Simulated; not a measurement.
# Cl8Ni2, a composed functional: a self-consistent calculation at fixed positions

Program: an electronic-structure code (development build), plane waves with its own PAW datasets. The cell is a known structure type with other elements put in, then strained and with its atoms displaced. It was generated, and needn't be a real material.

## Input

Lengths are in Å, energies in eV and positions fractional. Keys for the starting density, mixing and convergence are left out.

```yaml
crystal:
  lattice:
    - [6.787751, 0.145241, 0.0691]
    - [-3.268093, 5.733474, -0.038731]
    - [0.058678, -0.004099, 5.846919]
  atoms:
    - { symbol: Cl, position: [0.390861, 0.6637, 0.736431] }
    - { symbol: Cl, position: [0.695046, 0.350398, 0.215091] }
    - { symbol: Cl, position: [0.158734, 0.848147, 0.274151] }
    - { symbol: Cl, position: [0.296763, 0.152799, 0.734817] }
    - { symbol: Cl, position: [0.145169, 0.25047, 0.241719] }
    - { symbol: Cl, position: [0.869168, 0.18317, 0.731487] }
    - { symbol: Cl, position: [0.697158, 0.833385, 0.265607] }
    - { symbol: Cl, position: [0.829694, 0.708864, 0.747546] }
    - { symbol: Ni, position: [0.023934, 0.014993, 0.954242] }
    - { symbol: Ni, position: [0.998104, 7.7e-05, 0.497654] }
kpoints:
  mp_grid: { grid: [3, 3, 3], shift: [0.5, 0.5, 0.5] }
magnetization:
  spin_polarized: false
scf:
  occupations: { method: fermi_dirac }
  lower_state_search: "off"
hamiltonian:
  pseudopotentials: { kind: paw }
  xc: { exchange: { pbe: 0.59, b88: 0.41 }, correlation: pbe }
basis:
  ecutwfc: 420
```

## Result

- Free energy: -20334.8961 eV per cell, -2033.4896 eV per atom (its zero depends on the PAW datasets)
- Energy extrapolated to zero smearing: -20334.6650 eV per cell
- Valence electrons: 92
- k-points at the start of the run: 14
- Spin: not polarised

Electrons near each atom are the smooth valence density's integral over a sphere (radii in Å: Cl 1.28, Ni 1.38). The spheres may overlap, only waves up to 11 Å⁻¹ are summed, and the values aren't ionic charges.

| Atom | Electrons |
|---|---|
| Cl 1 | 5.97 |
| Cl 2 | 5.96 |
| Cl 3 | 6.13 |
| Cl 4 | 6.27 |
| Cl 5 | 6.29 |
| Cl 6 | 6.16 |
| Cl 7 | 6.07 |
| Cl 8 | 6.19 |
| Ni 9 | 18.03 |
| Ni 10 | 18.21 |

Long-wave Fourier components of the smooth valence density, as its integral over the cell times exp(-iG·r), in electrons:

| h k l | d, Å | Re | Im |
|---|---|---|---|
| 1 0 0 | 5.968 | 36.0 | -0.63 |
| 0 0 1 | 5.846 | -2.35 | 4.50 |
| 0 1 0 | 5.802 | 36.6 | -1.72 |
| 1 -1 0 | 5.748 | 40.1 | -0.41 |
| 1 0 1 | 4.212 | 0.78 | 0.99 |
| 1 0 -1 | 4.142 | -3.15 | -3.29 |
| 1 -1 1 | 4.137 | -4.96 | 3.53 |
| 0 1 -1 | 4.122 | -1.39 | -5.77 |
| 0 1 1 | 4.114 | -3.01 | -0.29 |
| 1 -1 -1 | 4.062 | 2.69 | -7.35 |
| 1 1 0 | 3.424 | 28.7 | -9.27 |
| 2 -1 0 | 3.391 | 27.5 | -5.49 |
| 1 -2 0 | 3.299 | 29.9 | -0.99 |
| 2 0 0 | 2.984 | 14.6 | -2.77 |

This state isn't known to be the ground state.
